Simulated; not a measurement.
# Br4Ag2, r2SCAN: a self-consistent calculation at fixed positions

Program: an electronic-structure code (development build), plane waves with its own PAW datasets. The cell is a known structure type with other elements put in, at an estimated volume. It was generated, and needn't be a real material.

## Input

Lengths are in Å, energies in eV and positions fractional. Keys for the starting density, mixing and convergence are left out.

```yaml
crystal:
  lattice:
    - [0.0, 0.0, 5.889422]
    - [5.954772, 0.0, 0.0]
    - [2.977386, 5.524925, -2.944711]
  atoms:
    - { symbol: Br, position: [0.11171, 0.09529, 0.22342] }
    - { symbol: Br, position: [0.88829, 0.90471, 0.77658] }
    - { symbol: Br, position: [0.38829, 0.31871, 0.77658] }
    - { symbol: Br, position: [0.61171, 0.68129, 0.22342] }
    - { symbol: Ag, position: [0.25, 0.0, 0.0] }
    - { symbol: Ag, position: [0.75, 0.0, 0.0] }
kpoints:
  mp_grid: { grid: [4, 4, 3], shift: [0.5, 0.5, 0.0] }
magnetization:
  spin_polarized: false
scf:
  occupations: { method: fermi_dirac }
  lower_state_search: "off"
hamiltonian:
  pseudopotentials: { kind: paw }
  xc: r2scan
basis:
  ecutwfc: 500
```

## Result

- Free energy: -26376.2172 eV per cell, -4396.0362 eV per atom (its zero depends on the PAW datasets)
- Energy extrapolated to zero smearing: -26376.0851 eV per cell
- Valence electrons: 66
- k-points at the start of the run: 24
- Spin: not polarised

Electrons near each atom are the smooth valence density's integral over a sphere (radii in Å: Br 1.40, Ag 1.40). The spheres may overlap, only waves up to 11 Å⁻¹ are summed, and the values aren't ionic charges.

| Atom | Electrons |
|---|---|
| Br 1 | 6.37 |
| Br 2 | 6.37 |
| Br 3 | 6.37 |
| Br 4 | 6.37 |
| Ag 5 | 18.75 |
| Ag 6 | 18.75 |

Long-wave Fourier components of the smooth valence density, as its integral over the cell times exp(-iG·r), in electrons:

| h k l | d, Å | Re | Im |
|---|---|---|---|
| 0 0 1 | 5.525 | 36.6 | 0.00 |
| 0 1 0 | 5.242 | 36.8 | 0.00 |
| 0 1 1 | 5.242 | 36.8 | 0.00 |
| 1 1 1 | 3.337 | -12.9 | 0.00 |
| 1 1 -1 | 3.337 | 12.9 | 0.00 |
| 1 -1 0 | 3.337 | 12.9 | 0.00 |
| 1 -1 -2 | 3.337 | -12.9 | 0.00 |
| 0 1 2 | 3.132 | 24.1 | 0.00 |
| 0 1 -1 | 3.132 | 24.1 | 0.00 |
| 0 2 1 | 2.977 | 15.5 | 0.00 |
| 2 0 -1 | 2.945 | -13.8 | 0.00 |
| 0 0 2 | 2.763 | 14.7 | 0.00 |
| 0 2 0 | 2.621 | 21.3 | 0.00 |
| 0 2 2 | 2.621 | 21.3 | 0.00 |

This state isn't known to be the ground state.
